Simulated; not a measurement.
# Ca4H4I4, PBE: a self-consistent calculation at fixed positions

Program: an electronic-structure code (development build), plane waves with its own PAW datasets. The cell is strained, with displaced atoms. It was generated, and needn't be a real material.

## Input

Lengths are in Å, energies in eV and positions fractional. Keys for the starting density, mixing and convergence are left out.

```yaml
crystal:
  lattice:
    - [8.311063, 0.053852, -0.091296]
    - [0.026926, 4.026102, -0.10528]
    - [4.055276, -0.204297, 8.987169]
  atoms:
    - { symbol: Ca, position: [0.408218, 0.502576, 0.169924] }
    - { symbol: Ca, position: [0.931338, 0.480498, 0.139933] }
    - { symbol: Ca, position: [0.346336, 0.066874, 0.837716] }
    - { symbol: Ca, position: [0.835313, 0.011215, 0.842662] }
    - { symbol: H, position: [0.993914, 0.984108, 0.984722] }
    - { symbol: H, position: [0.478611, 0.012781, 0.011134] }
    - { symbol: H, position: [0.265084, 0.506324, 0.986456] }
    - { symbol: H, position: [0.767321, 0.464387, 0.983773] }
    - { symbol: I, position: [0.170836, 0.529688, 0.670652] }
    - { symbol: I, position: [0.680562, 0.544402, 0.659235] }
    - { symbol: I, position: [0.093948, 0.983816, 0.322651] }
    - { symbol: I, position: [0.609211, 0.983449, 0.316577] }
kpoints:
  mp_grid: { grid: [3, 5, 2], shift: [0.0, 0.0, 0.5] }
magnetization:
  spin_polarized: false
scf:
  occupations: { method: fermi_dirac }
  lower_state_search: "off"
hamiltonian:
  pseudopotentials: { kind: paw }
  xc: pbe
basis:
  ecutwfc: 420
```

## Result

- Free energy: -37395.1952 eV per cell, -3116.2663 eV per atom (its zero depends on the PAW datasets)
- Energy extrapolated to zero smearing: -37395.1952 eV per cell
- Valence electrons: 112
- k-points at the start of the run: 15
- Spin: not polarised

Electrons near each atom are the smooth valence density's integral over a sphere (radii in Å: Ca 1.40, H 0.66, I 1.40). The spheres may overlap, only waves up to 11 Å⁻¹ are summed, and the values aren't ionic charges.

| Atom | Electrons |
|---|---|
| Ca 1 | 8.34 |
| Ca 2 | 8.34 |
| Ca 3 | 8.36 |
| Ca 4 | 8.37 |
| H 5 | 0.64 |
| H 6 | 0.63 |
| H 7 | 0.64 |
| H 8 | 0.64 |
| I 9 | 15.14 |
| I 10 | 15.14 |
| I 11 | 15.15 |
| I 12 | 15.15 |

Long-wave Fourier components of the smooth valence density, as its integral over the cell times exp(-iG·r), in electrons:

| h k l | d, Å | Re | Im |
|---|---|---|---|
| 0 0 1 | 9.022 | -5.72 | -0.84 |
| 1 0 0 | 7.610 | 1.86 | 0.75 |
| 1 0 1 | 7.486 | 0.43 | -0.59 |
| 1 0 -1 | 4.923 | 0.64 | -1.20 |
| 1 0 2 | 4.823 | 1.43 | 1.51 |
| 0 0 2 | 4.511 | -37.2 | -2.59 |
| 2 0 1 | 4.154 | 0.29 | 4.01 |
| 0 1 0 | 4.022 | 0.03 | 4.21 |
| 2 0 0 | 3.805 | -5.95 | -18.8 |
| 0 1 -1 | 3.746 | 1.56 | 14.5 |
| 2 0 2 | 3.743 | 2.34 | 21.8 |
| 1 1 0 | 3.605 | -2.83 | 2.56 |
| 0 1 1 | 3.605 | 0.81 | -26.1 |
| 1 -1 1 | 3.558 | 0.73 | 1.47 |

This state isn't known to be the ground state.
